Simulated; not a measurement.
# P2Na6, PBE: a self-consistent calculation at fixed positions

Program: an electronic-structure code (development build), plane waves with its own PAW datasets. The cell is strained, with displaced atoms. It was generated, and needn't be a real material.

## Input

Lengths are in Å, energies in eV and positions fractional. Keys for the starting density, mixing and convergence are left out.

```yaml
crystal:
  lattice:
    - [5.085912, -0.01411, 0.044854]
    - [-2.555176, 4.388892, 0.066519]
    - [0.079234, 0.181426, 8.689159]
  atoms:
    - { symbol: P, position: [0.301281, 0.6351, 0.259804] }
    - { symbol: P, position: [0.74065, 0.355723, 0.761886] }
    - { symbol: Na, position: [0.012116, 0.991162, 0.245203] }
    - { symbol: Na, position: [0.956849, 0.98963, 0.755807] }
    - { symbol: Na, position: [0.314559, 0.706723, 0.598621] }
    - { symbol: Na, position: [0.616108, 0.324803, 0.102309] }
    - { symbol: Na, position: [0.306032, 0.661193, 0.898269] }
    - { symbol: Na, position: [0.6504, 0.333181, 0.431867] }
kpoints:
  mp_grid: { grid: [4, 4, 2], shift: [0.0, 0.0, 0.0] }
magnetization:
  spin_polarized: false
scf:
  occupations: { method: fermi_dirac, width: 0.0613 }
  lower_state_search: "off"
hamiltonian:
  pseudopotentials: { kind: paw }
  xc: pbe
basis:
  ecutwfc: 420
```

## Result

- Free energy: -10432.0402 eV per cell, -1304.0050 eV per atom (its zero depends on the PAW datasets)
- Energy extrapolated to zero smearing: -10432.0381 eV per cell
- Valence electrons: 64
- k-points at the start of the run: 20
- Spin: not polarised

Electrons near each atom are the smooth valence density's integral over a sphere (radii in Å: P 1.39, Na 1.40). The spheres may overlap, only waves up to 11 Å⁻¹ are summed, and the values aren't ionic charges.

| Atom | Electrons |
|---|---|
| P 1 | 4.26 |
| P 2 | 4.34 |
| Na 3 | 8.32 |
| Na 4 | 8.37 |
| Na 5 | 8.31 |
| Na 6 | 8.27 |
| Na 7 | 8.30 |
| Na 8 | 8.27 |

Long-wave Fourier components of the smooth valence density, as its integral over the cell times exp(-iG·r), in electrons:

| h k l | d, Å | Re | Im |
|---|---|---|---|
| 0 0 1 | 8.683 | -0.40 | 1.35 |
| 1 -1 0 | 4.409 | -5.02 | -2.22 |
| 1 0 0 | 4.386 | -2.11 | -1.20 |
| 0 1 0 | 4.379 | -2.54 | 1.15 |
| 0 0 2 | 4.341 | -10.0 | -0.43 |
| 0 1 1 | 3.976 | -10.1 | -0.33 |
| 1 0 1 | 3.973 | 5.39 | 1.34 |
| 1 -1 -1 | 3.939 | 13.7 | 5.50 |
| 1 -1 1 | 3.924 | -8.38 | -3.42 |
| 1 0 -1 | 3.859 | -4.81 | -3.45 |
| 0 1 -1 | 3.847 | 9.51 | -0.61 |
| 0 1 2 | 3.149 | -16.4 | -4.07 |
| 1 0 2 | 3.143 | -18.0 | 1.75 |
| 1 -1 -2 | 3.101 | -13.3 | -4.13 |

This state isn't known to be the ground state.
